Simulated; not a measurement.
# CoBr2, PBE with spin-orbit coupling: a self-consistent calculation at fixed positions

Program: an electronic-structure code (development build), plane waves with its own PAW datasets. The cell is a known structure type with other elements put in, at an estimated volume. It was generated, and needn't be a real material.

## Input

Lengths are in Å, energies in eV and positions fractional. Keys for the starting density, mixing and convergence are left out.

```yaml
crystal:
  lattice:
    - [3.824385, 0.0, 0.0]
    - [-1.912193, 3.312018, 0.0]
    - [0.0, 0.0, 6.197106]
  atoms:
    - { symbol: Co, position: [0.0, 0.0, 0.0], spin: 3, spin_axis: [-0.60224, 0.49511, 0.62623] }
    - { symbol: Br, position: [0.33333, 0.66667, 0.25] }
    - { symbol: Br, position: [0.66667, 0.33333, 0.75] }
kpoints:
  mp_grid: { grid: [5, 5, 3], shift: [0.0, 0.0, 0.5] }
magnetization:
  noncollinear: true
  spin_orbit: true
scf:
  occupations: { method: fermi_dirac, width: 0.0204 }
hamiltonian:
  pseudopotentials: { kind: paw_fr }
  xc: pbe
basis:
  ecutwfc: 420
```

## Result

- Free energy: -10694.2127 eV per cell, -3564.7376 eV per atom (its zero depends on the PAW datasets)
- Energy extrapolated to zero smearing: -10694.2127 eV per cell
- Valence electrons: 31
- k-points at the start of the run: 38
- Spin: spinor wavefunctions
- Total spin moment of the cell: about (-2.3, 1.8, 0.6) μB

Electrons near each atom are the smooth valence density's integral over a sphere (radii in Å: Co 1.39, Br 1.40). The spheres may overlap, only waves up to 11 Å⁻¹ are summed, and the values aren't ionic charges. The spin moments are the program's own, under a smooth weight round each atom that overlaps its neighbours', so an atom can show some of a neighbour's spin and they needn't add up to the total.

| Atom | Electrons | Spin moment (x, y, z), μB |
|---|---|---|
| Co 1 | 15.89 | -1.83, 1.48, 0.47 |
| Br 2 | 6.04 | -0.12, 0.10, 0.03 |
| Br 3 | 6.04 | -0.12, 0.10, 0.03 |

Long-wave Fourier components of the smooth valence density, as its integral over the cell times exp(-iG·r), in electrons:

| h k l | d, Å | Re | Im |
|---|---|---|---|
| 0 0 1 | 6.197 | 15.5 | 0.00 |
| 0 1 0 | 3.312 | 9.63 | 0.00 |
| 1 -1 0 | 3.312 | 9.63 | 0.00 |
| 1 0 0 | 3.312 | 9.63 | 0.00 |
| 0 0 2 | 3.099 | 6.64 | 0.00 |
| 0 1 1 | 2.921 | 16.9 | 0.00 |
| 0 1 -1 | 2.921 | 7.57 | 0.00 |
| 1 -1 1 | 2.921 | 16.9 | 0.00 |
| 1 -1 -1 | 2.921 | 7.57 | 0.00 |
| 1 0 1 | 2.921 | 7.57 | 0.00 |
| 1 0 -1 | 2.921 | 16.9 | 0.00 |
| 0 1 2 | 2.263 | 11.9 | 0.00 |
| 0 1 -2 | 2.263 | 11.9 | 0.00 |
| 1 -1 2 | 2.263 | 11.9 | 0.00 |

This state isn't known to be the ground state.
